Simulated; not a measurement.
# Hg2Al2, a composed functional: a self-consistent calculation at fixed positions

Program: an electronic-structure code (development build), plane waves with its own PAW datasets. The cell is a known structure type with other elements put in, at an estimated volume. It was generated, and needn't be a real material.

## Input

Lengths are in Å, energies in eV and positions fractional. Keys for the starting density, mixing and convergence are left out.

```yaml
crystal:
  lattice:
    - [4.462761, 0.0, 0.0]
    - [0.0, 4.462761, 0.0]
    - [0.0, 0.0, 4.254112]
  atoms:
    - { symbol: Hg, position: [0.0, 0.5, 0.393] }
    - { symbol: Hg, position: [0.5, 0.0, 0.607] }
    - { symbol: Al, position: [0.0, 0.0, 0.0] }
    - { symbol: Al, position: [0.5, 0.5, 0.0] }
kpoints:
  mp_grid: { grid: [4, 4, 4], shift: [0.5, 0.5, 0.5] }
magnetization:
  spin_polarized: false
scf:
  occupations: { method: fermi_dirac, width: 0.0134 }
  lower_state_search: "off"
hamiltonian:
  pseudopotentials: { kind: paw }
  xc: { exchange: { rpbe: 0.49, b88: 0.51 }, correlation: lyp }
basis:
  ecutwfc: 420
```

## Result

- Free energy: -28735.3724 eV per cell, -7183.8431 eV per atom (its zero depends on the PAW datasets)
- Energy extrapolated to zero smearing: -28735.3724 eV per cell
- Valence electrons: 46
- k-points at the start of the run: 6
- Spin: not polarised

Electrons near each atom are the smooth valence density's integral over a sphere (radii in Å: Hg 1.40, Al 1.40). The spheres may overlap, only waves up to 11 Å⁻¹ are summed, and the values aren't ionic charges.

| Atom | Electrons |
|---|---|
| Hg 1 | 18.68 |
| Hg 2 | 18.68 |
| Al 3 | 1.90 |
| Al 4 | 1.90 |

Long-wave Fourier components of the smooth valence density, as its integral over the cell times exp(-iG·r), in electrons:

| h k l | d, Å | Re | Im |
|---|---|---|---|
| 0 0 1 | 4.254 | -21.8 | 0.00 |
| 1 1 0 | 3.156 | -24.9 | 0.00 |
| 1 -1 0 | 3.156 | -24.9 | 0.00 |
| 0 1 1 | 3.079 | 0.00 | 16.0 |
| 0 1 -1 | 3.079 | 0.00 | -16.0 |
| 1 0 1 | 3.079 | 0.00 | -16.0 |
| 1 0 -1 | 3.079 | 0.00 | 16.0 |
| 1 1 1 | 2.534 | 16.9 | 0.00 |
| 1 1 -1 | 2.534 | 16.9 | 0.00 |
| 1 -1 1 | 2.534 | 16.9 | 0.00 |
| 1 -1 -1 | 2.534 | 16.9 | 0.00 |
| 0 2 0 | 2.231 | 18.0 | 0.00 |
| 2 0 0 | 2.231 | 18.0 | 0.00 |
| 0 0 2 | 2.127 | 3.60 | 0.00 |

This state isn't known to be the ground state.
